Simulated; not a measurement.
# Pt4S6Lu2, a composed functional: a self-consistent calculation at fixed positions

Program: an electronic-structure code (development build), plane waves with its own PAW datasets. The cell is a known structure type with other elements put in, at an estimated volume. It was generated, and needn't be a real material.

## Input

Lengths are in Å, energies in eV and positions fractional. Keys for the starting density, mixing and convergence are left out.

```yaml
crystal:
  lattice:
    - [6.827171, 0.0, 0.0]
    - [-3.413585, 5.912505, 0.0]
    - [-3.413585, 1.970832, 6.213602]
  atoms:
    - { symbol: Pt, position: [0.0, 0.5, 0.5] }
    - { symbol: Pt, position: [0.5, 0.0, 0.5] }
    - { symbol: Pt, position: [0.0, 0.0, 0.5] }
    - { symbol: S, position: [0.7289, 0.2711, 0.6868] }
    - { symbol: S, position: [0.7289, 0.771, 0.6868] }
    - { symbol: S, position: [0.229, 0.2711, 0.6868] }
    - { symbol: S, position: [0.2711, 0.7289, 0.3132] }
    - { symbol: S, position: [0.771, 0.7289, 0.3132] }
    - { symbol: S, position: [0.2711, 0.229, 0.3132] }
    - { symbol: Lu, position: [0.7, 0.3, 0.1] }
    - { symbol: Lu, position: [0.3, 0.7, 0.9] }
    - { symbol: Pt, position: [0.5, 0.5, 0.5] }
kpoints:
  mp_grid: { grid: [3, 3, 3], shift: [0.0, 0.0, 0.5] }
magnetization:
  spin_polarized: false
scf:
  occupations: { method: fermi_dirac }
  lower_state_search: "off"
hamiltonian:
  pseudopotentials: { kind: paw }
  xc: { exchange: { slater: 0.29, pbe: 0.71 }, correlation: lyp }
basis:
  ecutwfc: 420
```

## Result

- Free energy: -84199.1646 eV per cell, -7016.5971 eV per atom (its zero depends on the PAW datasets)
- Energy extrapolated to zero smearing: -84199.0654 eV per cell
- Valence electrons: 158
- k-points at the start of the run: 6
- Spin: not polarised

Electrons near each atom are the smooth valence density's integral over a sphere (radii in Å: Pt 1.40, S 1.32, Lu 1.40). The spheres may overlap, only waves up to 11 Å⁻¹ are summed, and the values aren't ionic charges.

| Atom | Electrons |
|---|---|
| Pt 1 | 17.42 |
| Pt 2 | 17.42 |
| Pt 3 | 17.42 |
| S 4 | 5.71 |
| S 5 | 5.71 |
| S 6 | 5.71 |
| S 7 | 5.71 |
| S 8 | 5.71 |
| S 9 | 5.71 |
| Lu 10 | 22.61 |
| Lu 11 | 22.61 |
| Pt 12 | 17.72 |

Long-wave Fourier components of the smooth valence density, as its integral over the cell times exp(-iG·r), in electrons:

| h k l | d, Å | Re | Im |
|---|---|---|---|
| 0 0 1 | 6.214 | -38.6 | 0.00 |
| 0 1 0 | 5.636 | -14.6 | 0.00 |
| 1 0 0 | 5.636 | -14.6 | 0.00 |
| 1 -1 -1 | 5.636 | -14.6 | 0.00 |
| 1 0 -1 | 4.993 | -25.7 | 0.00 |
| 0 1 1 | 4.993 | -25.7 | 0.00 |
| 1 -1 0 | 4.993 | -25.7 | 0.00 |
| 1 -1 -2 | 3.660 | 5.80 | 0.00 |
| 0 1 -1 | 3.660 | 5.80 | 0.00 |
| 1 0 1 | 3.660 | 5.80 | 0.00 |
| 2 -1 -1 | 3.414 | 30.2 | 0.00 |
| 1 1 0 | 3.414 | 30.2 | 0.00 |
| 1 -2 -1 | 3.414 | 30.2 | 0.00 |
| 1 0 -2 | 3.154 | -38.2 | 0.00 |

This state isn't known to be the ground state.
